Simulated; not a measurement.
# TbO4ClBi2, r2SCAN: a self-consistent calculation at fixed positions

Program: an electronic-structure code (development build), plane waves with its own PAW datasets. The cell is a known structure type with other elements put in, at an estimated volume. It was generated, and needn't be a real material.

## Input

Lengths are in Å, energies in eV and positions fractional. Keys for the starting density, mixing and convergence are left out.

```yaml
crystal:
  lattice:
    - [3.844502, 0.0, 0.0]
    - [0.0, 3.844502, 0.0]
    - [0.0, 0.0, 9.073088]
  atoms:
    - { symbol: Tb, position: [0.0, 0.0, 0.0] }
    - { symbol: O, position: [0.5, 0.0, 0.846] }
    - { symbol: O, position: [0.0, 0.5, 0.846] }
    - { symbol: O, position: [0.5, 0.0, 0.154] }
    - { symbol: O, position: [0.0, 0.5, 0.154] }
    - { symbol: Cl, position: [0.0, 0.0, 0.5] }
    - { symbol: Bi, position: [0.5, 0.5, 0.7271] }
    - { symbol: Bi, position: [0.5, 0.5, 0.2729] }
kpoints:
  mp_grid: { grid: [5, 5, 2], shift: [0.5, 0.5, 0.5] }
magnetization:
  spin_polarized: false
scf:
  occupations: { method: cold, width: 0.0272 }
hamiltonian:
  pseudopotentials: { kind: paw }
  xc: r2scan
basis:
  ecutwfc: 500
```

## Result

- Free energy: -38138.2275 eV per cell, -4767.2784 eV per atom (its zero depends on the PAW datasets)
- Energy extrapolated to zero smearing: -38138.2275 eV per cell
- Valence electrons: 80
- k-points at the start of the run: 25 (the crystal's symmetry wasn't imposed)
- Spin: not polarised

Electrons near each atom are the smooth valence density's integral over a sphere (radii in Å: Tb 1.40, O 0.95, Cl 1.28, Bi 1.40). The spheres may overlap, only waves up to 11 Å⁻¹ are summed, and the values aren't ionic charges.

| Atom | Electrons |
|---|---|
| Tb 1 | 16.82 |
| O 2 | 5.75 |
| O 3 | 5.76 |
| O 4 | 5.75 |
| O 5 | 5.76 |
| Cl 6 | 6.20 |
| Bi 7 | 12.75 |
| Bi 8 | 12.75 |

Long-wave Fourier components of the smooth valence density, as its integral over the cell times exp(-iG·r), in electrons:

| h k l | d, Å | Re | Im |
|---|---|---|---|
| 0 0 1 | 9.073 | 20.5 | 0.00 |
| 0 0 2 | 4.537 | -8.38 | 0.00 |
| 0 1 0 | 3.845 | -1.04 | 0.00 |
| 1 0 0 | 3.845 | -1.04 | 0.00 |
| 0 1 1 | 3.540 | 11.4 | 0.00 |
| 0 1 -1 | 3.540 | 11.4 | 0.00 |
| 1 0 1 | 3.540 | 11.4 | 0.00 |
| 1 0 -1 | 3.540 | 11.4 | 0.00 |
| 0 0 3 | 3.024 | -3.03 | 0.00 |
| 0 1 2 | 2.933 | 29.5 | 0.00 |
| 0 1 -2 | 2.933 | 29.5 | 0.00 |
| 1 0 2 | 2.933 | 29.5 | 0.00 |
| 1 0 -2 | 2.933 | 29.5 | 0.00 |
| 1 1 0 | 2.719 | 10.7 | 0.00 |

This state isn't known to be the ground state.
